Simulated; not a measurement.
# B3N6HfPr4, a composed functional: a self-consistent calculation at fixed positions

Program: an electronic-structure code (development build), plane waves with its own PAW datasets. The cell is a known structure type with other elements put in, at an estimated volume. It was generated, and needn't be a real material.

## Input

Lengths are in Å, energies in eV and positions fractional. Keys for the starting density, mixing and convergence are left out.

```yaml
crystal:
  lattice:
    - [-3.80758659, 3.80758659, 3.80758659]
    - [3.80758659, -3.80758659, 3.80758659]
    - [3.80758659, 3.80758659, -3.80758659]
  atoms:
    - { symbol: B, position: [0.0, 0.5, 0.5] }
    - { symbol: B, position: [0.5, 0.0, 0.5] }
    - { symbol: B, position: [0.5, 0.5, 0.0] }
    - { symbol: "N", position: [0.0, 0.3179, 0.3179] }
    - { symbol: "N", position: [0.3179, 0.0, 0.3179] }
    - { symbol: "N", position: [0.0, 0.6821, 0.6821] }
    - { symbol: "N", position: [0.6821, 0.0, 0.6821] }
    - { symbol: "N", position: [0.3179, 0.3179, 0.0] }
    - { symbol: "N", position: [0.6821, 0.6821, 0.0] }
    - { symbol: Hf, position: [0.0, 0.0, 0.0] }
    - { symbol: Pr, position: [0.5, 0.5, 0.5] }
    - { symbol: Pr, position: [0.5, 0.0, 0.0] }
    - { symbol: Pr, position: [0.0, 0.0, 0.5] }
    - { symbol: Pr, position: [0.0, 0.5, 0.0] }
kpoints:
  mp_grid: { grid: [4, 4, 4], shift: [0.5, 0.5, 0.5] }
magnetization:
  spin_polarized: false
scf:
  occupations: { method: fermi_dirac }
  lower_state_search: "off"
hamiltonian:
  pseudopotentials: { kind: paw }
  xc: { exchange: { rpw86: 0.11, rpbe: 0.89 }, correlation: pbe }
basis:
  ecutwfc: 420
```

## Result

- Free energy: -46337.2832 eV per cell, -3309.8059 eV per atom (its zero depends on the PAW datasets)
- Energy extrapolated to zero smearing: -46336.4241 eV per cell
- Valence electrons: 117
- k-points at the start of the run: 6
- Spin: not polarised

Electrons near each atom are the smooth valence density's integral over a sphere (radii in Å: B 1.15, N 1.02, Hf 1.40, Pr 1.40). The spheres may overlap, only waves up to 11 Å⁻¹ are summed, and the values aren't ionic charges.

| Atom | Electrons |
|---|---|
| B 1 | 4.08 |
| B 2 | 4.08 |
| B 3 | 4.08 |
| N 4 | 5.03 |
| N 5 | 5.03 |
| N 6 | 5.03 |
| N 7 | 5.03 |
| N 8 | 5.03 |
| N 9 | 5.03 |
| Hf 10 | 24.00 |
| Pr 11 | 10.46 |
| Pr 12 | 10.46 |
| Pr 13 | 10.46 |
| Pr 14 | 10.46 |

Long-wave Fourier components of the smooth valence density, as its integral over the cell times exp(-iG·r), in electrons:

| h k l | d, Å | Re | Im |
|---|---|---|---|
| 0 0 1 | 5.385 | 21.8 | 0.00 |
| 0 1 0 | 5.385 | 21.8 | 0.00 |
| 0 1 -1 | 5.385 | 21.8 | 0.00 |
| 1 0 0 | 5.385 | 21.8 | 0.00 |
| 1 0 -1 | 5.385 | 21.8 | 0.00 |
| 1 -1 0 | 5.385 | 21.8 | 0.00 |
| 1 -1 -1 | 3.808 | 5.97 | 0.00 |
| 1 1 -1 | 3.808 | 5.97 | 0.00 |
| 1 -1 1 | 3.808 | 5.97 | 0.00 |
| 0 1 1 | 3.109 | 5.80 | 0.00 |
| 0 1 -2 | 3.109 | 5.80 | 0.00 |
| 0 2 -1 | 3.109 | 5.80 | 0.00 |
| 1 0 1 | 3.109 | 5.80 | 0.00 |
| 1 0 -2 | 3.109 | 5.80 | 0.00 |

This state isn't known to be the ground state.
